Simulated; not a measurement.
# BiSm, PBE: a self-consistent calculation at fixed positions

Program: an electronic-structure code (development build), plane waves with its own PAW datasets. The cell is a known structure type with other elements put in, then strained and with its atoms displaced. It was generated, and needn't be a real material.

## Input

Lengths are in Å, energies in eV and positions fractional. Keys for the starting density, mixing and convergence are left out.

```yaml
crystal:
  lattice:
    - [-0.078386, 3.159611, 3.16556]
    - [3.251122, -0.058754, 3.145928]
    - [3.220484, 3.10934, -0.028116]
  atoms:
    - { symbol: Bi, position: [0.964235, 0.007287, 0.003288] }
    - { symbol: Sm, position: [0.492917, 0.525929, 0.518418] }
kpoints:
  mp_grid: { grid: [5, 5, 5], shift: [0.5, 0.0, 0.0] }
magnetization:
  spin_polarized: false
scf:
  occupations: { method: fermi_dirac }
  lower_state_search: "off"
hamiltonian:
  pseudopotentials: { kind: paw }
  xc: pbe
basis:
  ecutwfc: 420
```

## Result

- Free energy: -20638.1870 eV per cell, -10319.0935 eV per atom (its zero depends on the PAW datasets)
- Energy extrapolated to zero smearing: -20637.7693 eV per cell
- Valence electrons: 31
- k-points at the start of the run: 63
- Spin: not polarised

Electrons near each atom are the smooth valence density's integral over a sphere (radii in Å: Bi 1.40, Sm 1.40). The spheres may overlap, only waves up to 11 Å⁻¹ are summed, and the values aren't ionic charges.

| Atom | Electrons |
|---|---|
| Bi 1 | 13.06 |
| Sm 2 | 13.68 |

Long-wave Fourier components of the smooth valence density, as its integral over the cell times exp(-iG·r), in electrons:

| h k l | d, Å | Re | Im |
|---|---|---|---|
| 1 0 0 | 3.753 | -0.85 | 1.73 |
| 0 1 0 | 3.723 | -0.49 | 1.24 |
| 0 0 1 | 3.676 | -0.56 | 0.99 |
| 1 1 1 | 3.634 | -0.47 | 3.89 |
| 0 1 1 | 3.273 | 17.7 | -3.14 |
| 1 1 0 | 3.170 | 17.2 | 0.43 |
| 1 0 1 | 3.163 | 17.2 | 1.06 |
| 1 -1 0 | 2.314 | 11.7 | 2.81 |
| 1 0 -1 | 2.294 | 11.6 | 2.35 |
| 1 2 1 | 2.260 | 11.1 | -1.82 |
| 0 1 -1 | 2.242 | 11.4 | -0.42 |
| 1 1 2 | 2.237 | 11.0 | -1.39 |
| 2 1 1 | 2.235 | 10.9 | 0.80 |
| 1 -1 -1 | 1.988 | -0.80 | -0.37 |

This state isn't known to be the ground state.
